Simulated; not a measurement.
# Cu3Eu3O6, a composed functional: a self-consistent calculation at fixed positions

Program: an electronic-structure code (development build), plane waves with its own PAW datasets. The cell is a known structure type with other elements put in, at an estimated volume. It was generated, and needn't be a real material.

## Input

Lengths are in Å, energies in eV and positions fractional. Keys for the starting density, mixing and convergence are left out.

```yaml
crystal:
  lattice:
    - [3.651226, 0.0, 0.0]
    - [-1.825613, 3.162059, 0.0]
    - [0.0, 0.0, 18.089418]
  atoms:
    - { symbol: Cu, position: [0.375, 0.0, 0.6667] }
    - { symbol: Cu, position: [0.0, 0.375, 0.33337] }
    - { symbol: Cu, position: [0.625, 0.625, 3.0e-05] }
    - { symbol: Eu, position: [0.371, 0.0, 0.1667] }
    - { symbol: Eu, position: [0.0, 0.371, 0.83337] }
    - { symbol: Eu, position: [0.629, 0.629, 0.50003] }
    - { symbol: O, position: [0.631, 0.628, 0.103] }
    - { symbol: O, position: [0.372, 0.003, 0.76967] }
    - { symbol: O, position: [0.997, 0.369, 0.43633] }
    - { symbol: O, position: [0.628, 0.631, 0.897] }
    - { symbol: O, position: [0.003, 0.372, 0.23033] }
    - { symbol: O, position: [0.369, 0.997, 0.56367] }
kpoints:
  mp_grid: { grid: [6, 6, 1], shift: [0.0, 0.0, 0.5] }
magnetization:
  spin_polarized: false
scf:
  occupations: { method: cold, width: 0.2755 }
  lower_state_search: "off"
hamiltonian:
  pseudopotentials: { kind: paw }
  xc: { exchange: slater, correlation: pbe }
basis:
  ecutwfc: 420
```

## Result

- Free energy: -48323.9417 eV per cell, -4026.9951 eV per atom (its zero depends on the PAW datasets)
- Energy extrapolated to zero smearing: -48323.4496 eV per cell
- Valence electrons: 144
- k-points at the start of the run: 8
- Spin: not polarised

Electrons near each atom are the smooth valence density's integral over a sphere (radii in Å: Cu 1.40, Eu 1.40, O 0.95). The spheres may overlap, only waves up to 11 Å⁻¹ are summed, and the values aren't ionic charges.

| Atom | Electrons |
|---|---|
| Cu 1 | 18.76 |
| Cu 2 | 18.76 |
| Cu 3 | 18.76 |
| Eu 4 | 14.79 |
| Eu 5 | 14.79 |
| Eu 6 | 14.79 |
| O 7 | 5.58 |
| O 8 | 5.58 |
| O 9 | 5.58 |
| O 10 | 5.58 |
| O 11 | 5.58 |
| O 12 | 5.58 |

Long-wave Fourier components of the smooth valence density, as its integral over the cell times exp(-iG·r), in electrons:

| h k l | d, Å | Re | Im |
|---|---|---|---|
| 0 0 3 | 6.030 | -2.31 | -0.01 |
| 0 1 0 | 3.162 | -13.4 | 0.00 |
| 1 0 0 | 3.162 | -13.4 | 0.00 |
| 1 -1 0 | 3.162 | -13.4 | 0.00 |
| 0 1 1 | 3.115 | -17.7 | 30.7 |
| 0 1 -1 | 3.115 | -3.04 | -5.26 |
| 1 0 1 | 3.115 | -3.04 | -5.26 |
| 1 0 -1 | 3.115 | -17.7 | 30.7 |
| 1 -1 1 | 3.115 | 35.4 | 0.00 |
| 1 -1 -1 | 3.115 | 6.07 | 0.00 |
| 0 0 6 | 3.015 | 52.9 | -0.09 |
| 0 1 2 | 2.985 | -5.97 | -10.3 |
| 0 1 -2 | 2.985 | -38.8 | 67.1 |
| 1 0 2 | 2.985 | -38.7 | 67.1 |

This state isn't known to be the ground state.
